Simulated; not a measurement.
# Nb2P2, RPBE: a self-consistent calculation at fixed positions

Program: an electronic-structure code (development build), plane waves with its own PAW datasets. The cell matches entry 9008973 of the Crystallography Open Database, at 1.042 times its volume per atom.

## Input

Lengths are in Å, energies in eV and positions fractional. Keys for the starting density, mixing and convergence are left out.

```yaml
crystal:
  lattice:
    - [-1.68569753, 1.68569753, 5.76939485]
    - [1.68569753, -1.68569753, 5.76939485]
    - [1.68569753, 1.68569753, -5.76939485]
  atoms:
    - { symbol: Nb, position: [0.0, 0.0, 0.0] }
    - { symbol: Nb, position: [0.75, 0.25, 0.5] }
    - { symbol: P, position: [0.5, 0.5, 0.0] }
    - { symbol: P, position: [0.25, 0.75, 0.5] }
kpoints:
  mp_grid: { grid: [6, 6, 7], shift: [0.0, 0.0, 0.0] }
magnetization:
  spin_polarized: false
scf:
  occupations: { method: fermi_dirac, width: 0.0196 }
  lower_state_search: "off"
hamiltonian:
  pseudopotentials: { kind: paw }
  xc: rpbe
basis:
  ecutwfc: 420
```

## Result

- Free energy: -10637.1880 eV per cell, -2659.2970 eV per atom (its zero depends on the PAW datasets)
- Energy extrapolated to zero smearing: -10637.1870 eV per cell
- Valence electrons: 36
- k-points at the start of the run: 76
- Spin: not polarised

Electrons near each atom are the smooth valence density's integral over a sphere (radii in Å: Nb 1.40, P 1.39). The spheres may overlap, only waves up to 11 Å⁻¹ are summed, and the values aren't ionic charges.

| Atom | Electrons |
|---|---|
| Nb 1 | 11.63 |
| Nb 2 | 11.63 |
| P 3 | 5.05 |
| P 4 | 5.05 |

Long-wave Fourier components of the smooth valence density, as its integral over the cell times exp(-iG·r), in electrons:

| h k l | d, Å | Re | Im |
|---|---|---|---|
| 0 1 0 | 3.236 | 5.30 | -5.30 |
| 0 1 -1 | 3.236 | 5.30 | 5.30 |
| 1 0 0 | 3.236 | 5.30 | 5.30 |
| 1 0 -1 | 3.236 | 5.30 | -5.30 |
| 2 2 -2 | 2.885 | 16.3 | 0.00 |
| 1 2 -2 | 2.535 | 4.33 | -4.33 |
| 1 2 -1 | 2.535 | 4.33 | 4.33 |
| 2 1 -2 | 2.535 | 4.33 | 4.33 |
| 2 1 -1 | 2.535 | 4.33 | -4.33 |
| 0 2 -1 | 2.203 | 9.95 | 0.00 |
| 1 1 0 | 2.203 | 9.97 | 0.00 |
| 1 1 -2 | 2.203 | 9.96 | 0.00 |
| 2 0 -1 | 2.203 | 9.95 | 0.00 |
| 2 3 -3 | 1.904 | 3.13 | 3.13 |

This state isn't known to be the ground state.
